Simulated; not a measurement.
# H, a composed functional: a self-consistent calculation at fixed positions

Program: an electronic-structure code (development build), plane waves with its own PAW datasets. The system is an isolated atom, molecule or cluster in a periodic box.

## Input

Lengths are in Å, energies in eV and positions fractional. Keys for the starting density, mixing and convergence are left out.

```yaml
crystal:
  lattice:
    - [9.140302, 0.0, 0.0]
    - [0.0, 9.528, 0.0]
    - [0.0, 0.0, 9.543398]
  atoms:
    - { symbol: H, position: [0.5, 0.5, 0.5], spin: 1.0 }
kpoints:
  mp_grid: { grid: [1, 1, 1], shift: [0, 0, 0] }
magnetization:
  spin_polarized: true
scf:
  occupations: { method: gaussian, width: 0.0514 }
hamiltonian:
  pseudopotentials: { kind: paw }
  xc:
    exchange: pbe
    correlation: pbe
    exx: { coeff: 0.234, omega: 0.34 }
basis:
  ecutwfc: 420
```

## Result

- Free energy: -13.6222 eV per cell, -13.6222 eV per atom (its zero depends on the PAW datasets)
- Valence electrons: 1
- k-points at the start of the run: 1
- Spin: collinear
- Total spin moment of the cell: about 1.0 μB

Electrons near each atom are the smooth valence density's integral over a sphere (radii in Å: H 0.66). The spheres may overlap, only waves up to 11 Å⁻¹ are summed, and the values aren't ionic charges. The spin moments are the program's own, from other spheres that don't overlap.

| Atom | Electrons | Spin moment, μB |
|---|---|---|
| H 1 | 0.45 | 1.00 |

Long-wave Fourier components of the smooth valence density, as its integral over the cell times exp(-iG·r), in electrons:

| h k l | d, Å | Re | Im |
|---|---|---|---|
| 0 0 1 | 9.543 | -0.94 | 0.00 |
| 0 1 0 | 9.528 | -0.94 | 0.00 |
| 1 0 0 | 9.140 | -0.93 | 0.00 |
| 0 1 1 | 6.743 | 0.88 | 0.00 |
| 0 1 -1 | 6.743 | 0.88 | 0.00 |
| 1 0 1 | 6.601 | 0.88 | 0.00 |
| 1 0 -1 | 6.601 | 0.88 | 0.00 |
| 1 1 0 | 6.596 | 0.88 | 0.00 |
| 1 -1 0 | 6.596 | 0.88 | 0.00 |
| 1 1 1 | 5.426 | -0.83 | 0.00 |
| 1 1 -1 | 5.426 | -0.83 | 0.00 |
| 1 -1 1 | 5.426 | -0.83 | 0.00 |
| 1 -1 -1 | 5.426 | -0.83 | 0.00 |
| 0 0 2 | 4.772 | 0.79 | 0.00 |

This state isn't known to be the ground state.
